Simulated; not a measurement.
# CsC4O4, BLYP: a self-consistent calculation at fixed positions

Program: an electronic-structure code (development build), plane waves with its own PAW datasets. The system is an isolated atom, molecule or cluster in a periodic box.

## Input

Lengths are in Å, energies in eV and positions fractional. Keys for the starting density, mixing and convergence are left out.

```yaml
crystal:
  lattice:
    - [14.993942, 0.0, 0.0]
    - [0.0, 15.842333, 0.0]
    - [0.0, 0.0, 13.871271]
  atoms:
    - { symbol: Cs, position: [0.505651995, 0.502690441, 0.500826394] }
    - { symbol: C, position: [0.401521112, 0.35265253, 0.39904207] }
    - { symbol: O, position: [0.366972529, 0.304777763, 0.34808568] }
    - { symbol: C, position: [0.373534615, 0.634675406, 0.419284811] }
    - { symbol: O, position: [0.322022763, 0.680567101, 0.385912427] }
    - { symbol: C, position: [0.596882098, 0.641651314, 0.618496143] }
    - { symbol: O, position: [0.635874434, 0.695222237, 0.65191432] }
    - { symbol: C, position: [0.629911524, 0.370618931, 0.585900331] }
    - { symbol: O, position: [0.677977237, 0.321480135, 0.624124071] }
kpoints:
  mp_grid: { grid: [1, 1, 1], shift: [0.0, 0.0, 0.0] }
magnetization:
  spin_polarized: false
scf:
  occupations: { method: gaussian, width: 0.015 }
  lower_state_search: "off"
hamiltonian:
  pseudopotentials: { kind: paw }
  xc: blyp
total_charge: 1
basis:
  ecutwfc: 420
```

## Result

- Free energy: -8965.7208 eV per cell, -996.1912 eV per atom (its zero depends on the PAW datasets)
- Energy extrapolated to zero smearing: -8965.7208 eV per cell
- Valence electrons: 48
- k-points at the start of the run: 1
- Spin: not polarised

Electrons near each atom are the smooth valence density's integral over a sphere (radii in Å: Cs 1.40, C 1.06, O 0.95). The spheres may overlap, only waves up to 11 Å⁻¹ are summed, and the values aren't ionic charges.

| Atom | Electrons |
|---|---|
| Cs 1 | 6.69 |
| C 2 | 4.59 |
| O 3 | 5.90 |
| C 4 | 4.60 |
| O 5 | 5.90 |
| C 6 | 4.76 |
| O 7 | 5.96 |
| C 8 | 4.45 |
| O 9 | 5.85 |

Long-wave Fourier components of the smooth valence density, as its integral over the cell times exp(-iG·r), in electrons:

| h k l | d, Å | Re | Im |
|---|---|---|---|
| 0 1 0 | 15.842 | -27.0 | 0.16 |
| 1 0 0 | 14.994 | -32.6 | 0.37 |
| 0 0 1 | 13.871 | -35.9 | 0.75 |
| 1 1 0 | 10.890 | 21.7 | -0.61 |
| 1 -1 0 | 10.890 | 18.0 | -0.38 |
| 0 1 1 | 10.436 | 18.8 | -0.81 |
| 0 1 -1 | 10.436 | 24.3 | 0.35 |
| 1 0 1 | 10.182 | 5.40 | -0.33 |
| 1 0 -1 | 10.182 | 44.6 | 0.50 |
| 1 1 1 | 8.566 | -6.57 | 0.79 |
| 1 1 -1 | 8.566 | -31.9 | -0.14 |
| 1 -1 1 | 8.566 | -8.42 | 0.39 |
| 1 -1 -1 | 8.566 | -18.2 | -0.16 |
| 0 2 0 | 7.921 | -11.1 | -0.19 |

This state isn't known to be the ground state.
